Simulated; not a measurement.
# Sb2U2, PBE: a self-consistent calculation at fixed positions

Program: an electronic-structure code (development build), plane waves with its own PAW datasets. The cell matches entry 1539254 of the Crystallography Open Database, at 1.007 times its volume per atom.

## Input

Lengths are in Å, energies in eV and positions fractional. Keys for the starting density, mixing and convergence are left out.

```yaml
crystal:
  lattice:
    - [3.09507338, 6.19014675, 3.09507338]
    - [3.09507338, 0.0, 3.09507338]
    - [-3.09507338, 0.0, 3.09507338]
  atoms:
    - { symbol: Sb, position: [0.0, 0.0, 0.0], spin: 0.0 }
    - { symbol: Sb, position: [0.5, 0.0, 0.5], spin: 0.0 }
    - { symbol: U, position: [0.0, 0.5, 0.5], spin: 2.0 }
    - { symbol: U, position: [0.5, 0.5, 0.0], spin: 2.0 }
kpoints:
  mp_grid: { grid: [3, 5, 4], shift: [0.0, 0.5, 0.0] }
magnetization:
  spin_polarized: true
scf:
  occupations: { method: fermi_dirac }
hamiltonian:
  pseudopotentials: { kind: paw }
  xc: pbe
basis:
  ecutwfc: 420
```

## Result

- Free energy: -41150.9281 eV per cell, -10287.7320 eV per atom (its zero depends on the PAW datasets)
- Energy extrapolated to zero smearing: -41150.7232 eV per cell
- Valence electrons: 58
- k-points at the start of the run: 31 (the crystal's symmetry wasn't imposed)
- Spin: collinear
- Total spin moment of the cell: about 5.3 μB

Electrons near each atom are the smooth valence density's integral over a sphere (radii in Å: Sb 1.40, U 1.40). The spheres may overlap, only waves up to 11 Å⁻¹ are summed, and the values aren't ionic charges. The spin moments are the program's own, from other spheres that don't overlap.

| Atom | Electrons | Spin moment, μB |
|---|---|---|
| Sb 1 | 13.38 | -0.07 |
| Sb 2 | 13.38 | -0.07 |
| U 3 | 10.87 | 2.35 |
| U 4 | 10.87 | 2.35 |

Long-wave Fourier components of the smooth valence density, as the integral over the cell of the density times exp(-iG·r), in electrons:

| h k l | d, Å | Re | Im |
|---|---|---|---|
| 0 1 0 | 3.574 | 6.35 | 0.00 |
| 1 0 1 | 3.574 | 6.34 | 0.00 |
| 1 0 -1 | 3.574 | 6.35 | 0.00 |
| 2 1 0 | 3.574 | 6.34 | 0.00 |
| 1 1 1 | 3.095 | 29.7 | 0.00 |
| 1 1 -1 | 3.095 | 29.7 | 0.00 |
| 2 0 0 | 3.095 | 29.7 | 0.00 |
| 0 0 2 | 2.188 | 18.6 | 0.00 |
| 2 2 0 | 2.188 | 18.6 | 0.00 |
| 1 -1 1 | 2.188 | 18.6 | 0.00 |
| 1 -1 -1 | 2.188 | 18.6 | 0.00 |
| 3 1 1 | 2.188 | 18.6 | 0.00 |
| 3 1 -1 | 2.188 | 18.6 | 0.00 |
| 1 2 1 | 1.866 | 7.29 | 0.00 |

This state isn't known to be the ground state. An open f shell has many self-consistent states, and a run often ends in a higher one.
